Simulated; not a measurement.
# Ho4O4Cl4, PBE: a self-consistent calculation at fixed positions

Program: an electronic-structure code (development build), plane waves with its own PAW datasets. The cell is strained, with displaced atoms. It was generated, and needn't be a real material.

## Input

Lengths are in Å, energies in eV and positions fractional. Keys for the starting density, mixing and convergence are left out.

```yaml
crystal:
  lattice:
    - [7.654318, 0.01363, 0.029269]
    - [0.006815, 3.926421, 0.029334]
    - [0.024818, 0.049746, 6.645491]
  atoms:
    - { symbol: Ho, position: [0.994788, 0.506258, 0.186324] }
    - { symbol: Ho, position: [0.499581, 0.483595, 0.185388] }
    - { symbol: Ho, position: [0.247772, 0.033064, 0.819923] }
    - { symbol: Ho, position: [0.741038, 0.022278, 0.807339] }
    - { symbol: O, position: [0.987702, 0.969097, 0.983914] }
    - { symbol: O, position: [0.504283, 0.992634, 0.994419] }
    - { symbol: O, position: [0.234236, 0.479053, 0.999109] }
    - { symbol: O, position: [0.736271, 0.497916, 0.998309] }
    - { symbol: Cl, position: [0.008981, 0.509625, 0.639308] }
    - { symbol: Cl, position: [0.493891, 0.500877, 0.634461] }
    - { symbol: Cl, position: [0.247518, 0.027037, 0.364168] }
    - { symbol: Cl, position: [0.748851, 0.002294, 0.375282] }
kpoints:
  mp_grid: { grid: [3, 5, 3], shift: [0.0, 0.0, 0.0] }
magnetization:
  spin_polarized: false
scf:
  occupations: { method: fermi_dirac }
  lower_state_search: "off"
hamiltonian:
  pseudopotentials: { kind: paw }
  xc: pbe
basis:
  ecutwfc: 420
```

## Result

- Free energy: -51877.1642 eV per cell, -4323.0970 eV per atom (its zero depends on the PAW datasets)
- Energy extrapolated to zero smearing: -51875.8457 eV per cell
- Valence electrons: 136
- k-points at the start of the run: 23
- Spin: not polarised

Electrons near each atom are the smooth valence density's integral over a sphere (radii in Å: Ho 1.40, O 0.95, Cl 1.28). The spheres may overlap, only waves up to 11 Å⁻¹ are summed, and the values aren't ionic charges.

| Atom | Electrons |
|---|---|
| Ho 1 | 18.93 |
| Ho 2 | 18.94 |
| Ho 3 | 18.99 |
| Ho 4 | 18.98 |
| O 5 | 5.66 |
| O 6 | 5.68 |
| O 7 | 5.68 |
| O 8 | 5.66 |
| Cl 9 | 6.28 |
| Cl 10 | 6.28 |
| Cl 11 | 6.27 |
| Cl 12 | 6.28 |

Long-wave Fourier components of the smooth valence density, as its integral over the cell times exp(-iG·r), in electrons:

| h k l | d, Å | Re | Im |
|---|---|---|---|
| 1 0 0 | 7.654 | -0.70 | 0.56 |
| 0 0 1 | 6.645 | 35.9 | 1.26 |
| 1 0 1 | 5.037 | -0.19 | -0.70 |
| 1 0 -1 | 4.999 | -0.24 | -0.13 |
| 0 1 0 | 3.926 | -0.52 | -6.55 |
| 2 0 0 | 3.827 | 0.15 | -2.83 |
| 1 1 0 | 3.498 | -3.13 | 3.72 |
| 1 -1 0 | 3.489 | 1.52 | -2.43 |
| 0 1 1 | 3.402 | 2.36 | 40.0 |
| 0 1 -1 | 3.358 | -3.41 | -43.0 |
| 2 0 1 | 3.327 | 3.22 | -41.8 |
| 0 0 2 | 3.322 | -22.5 | 1.31 |
| 2 0 -1 | 3.306 | -2.31 | 38.9 |
| 1 1 1 | 3.117 | -1.09 | -0.41 |

This state isn't known to be the ground state.
